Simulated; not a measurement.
# Ag4I4, r2SCAN: a self-consistent calculation at fixed positions

Program: an electronic-structure code (development build), plane waves with its own PAW datasets. The cell is a known structure type with other elements put in, then strained and with its atoms displaced. It was generated, and needn't be a real material.

## Input

Lengths are in Å, energies in eV and positions fractional. Keys for the starting density, mixing and convergence are left out.

```yaml
crystal:
  lattice:
    - [4.289709, 3.6e-05, -0.001753]
    - [3.6e-05, 4.289732, 0.001066]
    - [-0.005533, 0.003364, 13.549641]
  atoms:
    - { symbol: Ag, position: [0.997357, 0.98664, 0.001782] }
    - { symbol: Ag, position: [0.525043, 0.99617, 0.50703] }
    - { symbol: Ag, position: [0.493055, 0.509642, 0.998207] }
    - { symbol: Ag, position: [0.026361, 0.507763, 0.502805] }
    - { symbol: I, position: [0.270551, 0.266385, 0.148741] }
    - { symbol: I, position: [0.254634, 0.271789, 0.651793] }
    - { symbol: I, position: [0.744631, 0.762993, 0.353807] }
    - { symbol: I, position: [0.757862, 0.732209, 0.846823] }
kpoints:
  mp_grid: { grid: [4, 4, 2], shift: [0.5, 0.5, 0.0] }
magnetization:
  spin_polarized: false
scf:
  occupations: { method: fermi_dirac }
  lower_state_search: "off"
hamiltonian:
  pseudopotentials: { kind: paw }
  xc: r2scan
basis:
  ecutwfc: 500
```

## Result

- Free energy: -60528.9906 eV per cell, -7566.1238 eV per atom (its zero depends on the PAW datasets)
- Energy extrapolated to zero smearing: -60528.9906 eV per cell
- Valence electrons: 144
- k-points at the start of the run: 16
- Spin: not polarised

Electrons near each atom are the smooth valence density's integral over a sphere (radii in Å: Ag 1.40, I 1.40). The spheres may overlap, only waves up to 11 Å⁻¹ are summed, and the values aren't ionic charges.

| Atom | Electrons |
|---|---|
| Ag 1 | 18.11 |
| Ag 2 | 18.18 |
| Ag 3 | 18.21 |
| Ag 4 | 18.19 |
| I 5 | 15.20 |
| I 6 | 15.22 |
| I 7 | 15.20 |
| I 8 | 15.19 |

Long-wave Fourier components of the smooth valence density, as the integral over the cell of the density times exp(-iG·r), in electrons:

| h k l | d, Å | Re | Im |
|---|---|---|---|
| 0 0 1 | 13.550 | -0.31 | 1.76 |
| 0 0 2 | 6.775 | 50.6 | -2.08 |
| 0 0 3 | 4.516 | -0.18 | 0.52 |
| 0 1 0 | 4.290 | -3.47 | 3.39 |
| 1 0 0 | 4.290 | -1.83 | -0.45 |
| 1 0 -1 | 4.091 | 0.03 | -1.98 |
| 0 1 1 | 4.090 | -1.44 | -1.86 |
| 0 1 -1 | 4.089 | -1.01 | 2.64 |
| 1 0 1 | 4.089 | -0.26 | 0.25 |
| 1 0 -2 | 3.626 | 44.6 | -2.39 |
| 0 1 2 | 3.625 | -43.0 | 4.22 |
| 0 1 -2 | 3.623 | 45.1 | 2.26 |
| 1 0 2 | 3.623 | -43.6 | 1.65 |
| 0 0 4 | 3.387 | 18.2 | -3.08 |

This state isn't known to be the ground state.
